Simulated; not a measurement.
# Cs2Fe4S6, PBE: a self-consistent calculation at fixed positions

Program: an electronic-structure code (development build), plane waves with its own PAW datasets. The cell is strained, with displaced atoms. It was generated, and needn't be a real material.

## Input

Lengths are in Å, energies in eV and positions fractional. Keys for the starting density, mixing and convergence are left out.

```yaml
crystal:
  lattice:
    - [4.880461, 5.944584, -0.0123]
    - [4.859764, -5.927574, 0.05809]
    - [-0.02637, 0.033315, -5.543688]
  atoms:
    - { symbol: Cs, position: [0.656063, 0.301811, 0.740595] }
    - { symbol: Cs, position: [0.31525, 0.661261, 0.2603] }
    - { symbol: Fe, position: [0.8567, 0.828191, 0.97477] }
    - { symbol: Fe, position: [0.14783, 0.120403, 0.52128] }
    - { symbol: Fe, position: [0.15583, 0.164298, 0.987485] }
    - { symbol: Fe, position: [0.901928, 0.889184, 0.508071] }
    - { symbol: S, position: [0.125552, 0.926257, 0.740768] }
    - { symbol: S, position: [0.908986, 0.104035, 0.256955] }
    - { symbol: S, position: [0.662587, 0.868446, 0.773277] }
    - { symbol: S, position: [0.374361, 0.164865, 0.280665] }
    - { symbol: S, position: [0.82169, 0.655463, 0.245566] }
    - { symbol: S, position: [0.174752, 0.379247, 0.771199] }
kpoints:
  mp_grid: { grid: [3, 3, 3], shift: [0.5, 0.5, 0.5] }
magnetization:
  spin_polarized: false
scf:
  occupations: { method: fermi_dirac }
  lower_state_search: "off"
hamiltonian:
  pseudopotentials: { kind: paw }
  xc: pbe
basis:
  ecutwfc: 420
```

## Result

- Free energy: -34681.4368 eV per cell, -2890.1197 eV per atom (its zero depends on the PAW datasets)
- Energy extrapolated to zero smearing: -34681.2347 eV per cell
- Valence electrons: 118
- k-points at the start of the run: 14
- Spin: not polarised

Electrons near each atom are the smooth valence density's integral over a sphere (radii in Å: Cs 1.40, Fe 1.40, S 1.32). The spheres may overlap, only waves up to 11 Å⁻¹ are summed, and the values aren't ionic charges.

| Atom | Electrons |
|---|---|
| Cs 1 | 6.69 |
| Cs 2 | 6.68 |
| Fe 3 | 16.41 |
| Fe 4 | 16.54 |
| Fe 5 | 16.07 |
| Fe 6 | 16.27 |
| S 7 | 5.95 |
| S 8 | 5.39 |
| S 9 | 5.57 |
| S 10 | 5.33 |
| S 11 | 5.50 |
| S 12 | 5.43 |

Long-wave Fourier components of the smooth valence density, as its integral over the cell times exp(-iG·r), in electrons:

| h k l | d, Å | Re | Im |
|---|---|---|---|
| 1 0 0 | 7.543 | 38.3 | -4.75 |
| 0 1 0 | 7.517 | 39.4 | -1.85 |
| 1 -1 0 | 5.936 | 59.3 | -4.90 |
| 0 0 1 | 5.543 | -0.80 | 6.01 |
| 1 1 0 | 4.870 | -7.22 | 3.18 |
| 0 1 -1 | 4.493 | -12.2 | -3.36 |
| 1 0 1 | 4.467 | -5.47 | 6.10 |
| 0 1 1 | 4.430 | -2.92 | 6.50 |
| 1 -1 1 | 4.076 | 1.46 | 7.84 |
| 1 -1 -1 | 4.027 | -0.88 | -1.07 |
| 2 0 0 | 3.772 | -16.3 | -0.39 |
| 0 2 0 | 3.758 | -15.5 | -1.92 |
| 1 1 -1 | 3.676 | -12.4 | 1.72 |
| 2 -1 0 | 3.671 | 39.9 | -3.96 |

This state isn't known to be the ground state.
